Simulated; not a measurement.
# Se2KCo2, r2SCAN: a self-consistent calculation at fixed positions

Program: an electronic-structure code (development build), plane waves with its own PAW datasets. The cell is a known structure type with other elements put in, at an estimated volume. It was generated, and needn't be a real material.

## Input

Lengths are in Å, energies in eV and positions fractional. Keys for the starting density, mixing and convergence are left out.

```yaml
crystal:
  lattice:
    - [0.0, 3.90417127, 0.0]
    - [3.90417127, 0.0, 0.0]
    - [1.95208564, 1.95208564, -6.72179401]
  atoms:
    - { symbol: Se, position: [0.36, 0.36, 0.28] }
    - { symbol: Se, position: [0.64, 0.64, 0.72] }
    - { symbol: K, position: [0.0, 0.0, 0.0] }
    - { symbol: Co, position: [0.75, 0.25, 0.5] }
    - { symbol: Co, position: [0.25, 0.75, 0.5] }
kpoints:
  mp_grid: { grid: [5, 5, 3], shift: [0.0, 0.0, 0.0] }
magnetization:
  spin_polarized: false
scf:
  occupations: { method: fermi_dirac, width: 0.0253 }
  lower_state_search: "off"
hamiltonian:
  pseudopotentials: { kind: paw }
  xc: r2scan
basis:
  ecutwfc: 500
```

## Result

- Free energy: -22763.5039 eV per cell, -4552.7008 eV per atom (its zero depends on the PAW datasets)
- Energy extrapolated to zero smearing: -22763.4983 eV per cell
- Valence electrons: 75
- k-points at the start of the run: 24
- Spin: not polarised

Electrons near each atom are the smooth valence density's integral over a sphere (radii in Å: Se 1.40, K 1.40, Co 1.39). The spheres may overlap, only waves up to 11 Å⁻¹ are summed, and the values aren't ionic charges.

| Atom | Electrons |
|---|---|
| Se 1 | 15.15 |
| Se 2 | 15.15 |
| K 3 | 7.85 |
| Co 4 | 16.60 |
| Co 5 | 16.60 |

Long-wave Fourier components of the smooth valence density, as its integral over the cell times exp(-iG·r), in electrons:

| h k l | d, Å | Re | Im |
|---|---|---|---|
| 0 0 1 | 6.722 | -29.6 | 0.00 |
| 0 1 0 | 3.749 | -9.75 | 0.00 |
| 0 1 1 | 3.749 | -9.75 | 0.00 |
| 1 0 0 | 3.749 | -9.75 | 0.00 |
| 1 0 1 | 3.749 | -9.75 | 0.00 |
| 0 0 2 | 3.361 | 10.3 | 0.00 |
| 0 1 -1 | 2.944 | 23.7 | 0.00 |
| 1 0 -1 | 2.944 | 23.7 | 0.00 |
| 0 1 2 | 2.944 | 23.7 | 0.00 |
| 1 0 2 | 2.944 | 23.7 | 0.00 |
| 1 -1 0 | 2.761 | 1.14 | 0.00 |
| 1 1 1 | 2.761 | 1.14 | 0.00 |
| 1 1 0 | 2.554 | 23.7 | 0.00 |
| 1 1 2 | 2.554 | 23.7 | 0.00 |

This state isn't known to be the ground state.
